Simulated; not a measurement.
# SBeSe4, r2SCAN: a self-consistent calculation at fixed positions

Program: an electronic-structure code (development build), plane waves with its own PAW datasets. The cell is a known structure type with other elements put in, at an estimated volume. It was generated, and needn't be a real material.

## Input

Lengths are in Å, energies in eV and positions fractional. Keys for the starting density, mixing and convergence are left out.

```yaml
crystal:
  lattice:
    - [0.0, 5.778818, 0.0]
    - [5.778818, 0.0, 0.0]
    - [2.889409, 2.889409, -4.440295]
  atoms:
    - { symbol: S, position: [0.0, 0.0, 0.0] }
    - { symbol: Be, position: [0.75, 0.25, 0.5] }
    - { symbol: Se, position: [0.364, 0.002, 0.74] }
    - { symbol: Se, position: [0.998, 0.104, 0.26] }
    - { symbol: Se, position: [0.896, 0.258, 0.74] }
    - { symbol: Se, position: [0.742, 0.636, 0.26] }
kpoints:
  mp_grid: { grid: [4, 4, 4], shift: [0.0, 0.0, 0.0] }
magnetization:
  spin_polarized: false
scf:
  occupations: { method: fermi_dirac }
  lower_state_search: "off"
hamiltonian:
  pseudopotentials: { kind: paw }
  xc: r2scan
basis:
  ecutwfc: 500
```

## Result

- Free energy: -22905.7763 eV per cell, -3817.6294 eV per atom (its zero depends on the PAW datasets)
- Energy extrapolated to zero smearing: -22905.7763 eV per cell
- Valence electrons: 72
- k-points at the start of the run: 14
- Spin: not polarised

Electrons near each atom are the smooth valence density's integral over a sphere (radii in Å: S 1.32, Be 1.31, Se 1.40). The spheres may overlap, only waves up to 11 Å⁻¹ are summed, and the values aren't ionic charges.

| Atom | Electrons |
|---|---|
| S 1 | 7.21 |
| Be 2 | 3.11 |
| Se 3 | 15.66 |
| Se 4 | 15.66 |
| Se 5 | 15.66 |
| Se 6 | 15.66 |

Long-wave Fourier components of the smooth valence density, as its integral over the cell times exp(-iG·r), in electrons:

| h k l | d, Å | Re | Im |
|---|---|---|---|
| 0 1 0 | 4.844 | 18.8 | -12.8 |
| 0 1 1 | 4.844 | 18.8 | 12.8 |
| 1 0 0 | 4.844 | 18.8 | 12.8 |
| 1 0 1 | 4.844 | 18.8 | -12.8 |
| 0 0 1 | 4.440 | -0.45 | 0.00 |
| 1 1 1 | 4.086 | 6.14 | 0.00 |
| 1 -1 0 | 4.086 | 6.14 | 0.00 |
| 1 1 0 | 3.007 | 2.79 | -31.3 |
| 1 1 2 | 3.007 | 2.79 | 31.3 |
| 1 -1 1 | 3.007 | 2.79 | -31.3 |
| 1 -1 -1 | 3.007 | 2.79 | 31.3 |
| 0 2 1 | 2.889 | -18.7 | 0.00 |
| 2 0 1 | 2.889 | -18.7 | 0.00 |
| 0 1 2 | 2.635 | -10.4 | 7.20 |

This state isn't known to be the ground state.
